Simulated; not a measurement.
# O6Cr2, a composed functional: a self-consistent calculation at fixed positions

Program: an electronic-structure code (development build), plane waves with its own PAW datasets. The cell matches entry 1535017 of the Crystallography Open Database, at 1.000 times its volume per atom.

## Input

Lengths are in Å, energies in eV and positions fractional. Keys for the starting density, mixing and convergence are left out.

```yaml
crystal:
  lattice:
    - [2.3945, 4.2785, 0.0]
    - [2.3945, -4.2785, 0.0]
    - [0.0, 0.0, -5.743]
  atoms:
    - { symbol: O, position: [0.142, 0.458, 0.75] }
    - { symbol: O, position: [0.458, 0.142, 0.25] }
    - { symbol: Cr, position: [0.9, 0.1, 0.75] }
    - { symbol: Cr, position: [0.1, 0.9, 0.25] }
    - { symbol: O, position: [0.883, 0.883, 0.0] }
    - { symbol: O, position: [0.883, 0.883, 0.5] }
    - { symbol: O, position: [0.658, 0.208, 0.75] }
    - { symbol: O, position: [0.208, 0.658, 0.25] }
kpoints:
  mp_grid: { grid: [4, 4, 3], shift: [0.5, 0.5, 0.0] }
magnetization:
  spin_polarized: false
scf:
  occupations: { method: fermi_dirac }
  lower_state_search: "off"
hamiltonian:
  pseudopotentials: { kind: paw }
  xc: { exchange: r2scan, correlation: pbe }
basis:
  ecutwfc: 500
```

## Result

- Free energy: -10170.4810 eV per cell, -1271.3101 eV per atom (its zero depends on the PAW datasets)
- Energy extrapolated to zero smearing: -10170.4810 eV per cell
- Valence electrons: 64
- k-points at the start of the run: 12
- Spin: not polarised

Electrons near each atom are the smooth valence density's integral over a sphere (radii in Å: O 0.95, Cr 1.40). The spheres may overlap, only waves up to 11 Å⁻¹ are summed, and the values aren't ionic charges.

| Atom | Electrons |
|---|---|
| O 1 | 5.80 |
| O 2 | 5.80 |
| Cr 3 | 17.02 |
| Cr 4 | 17.02 |
| O 5 | 5.78 |
| O 6 | 5.78 |
| O 7 | 5.78 |
| O 8 | 5.78 |

Long-wave Fourier components of the smooth valence density, as its integral over the cell times exp(-iG·r), in electrons:

| h k l | d, Å | Re | Im |
|---|---|---|---|
| 1 -1 0 | 4.279 | 3.11 | 0.00 |
| 0 1 0 | 4.179 | 21.9 | 0.96 |
| 1 0 0 | 4.179 | 21.9 | 0.96 |
| 1 -1 1 | 3.431 | -24.5 | 0.00 |
| 1 -1 -1 | 3.431 | 24.5 | 0.00 |
| 0 1 1 | 3.379 | 17.6 | -3.74 |
| 0 1 -1 | 3.379 | -17.6 | 3.74 |
| 1 0 1 | 3.379 | -17.6 | 3.74 |
| 1 0 -1 | 3.379 | 17.6 | -3.74 |
| 0 0 2 | 2.872 | -26.2 | 0.00 |
| 1 -2 0 | 2.451 | 6.00 | -13.5 |
| 2 -1 0 | 2.451 | 6.00 | 13.5 |
| 1 1 0 | 2.394 | 15.2 | 17.2 |
| 1 -1 2 | 2.384 | 12.8 | 0.00 |

This state isn't known to be the ground state.
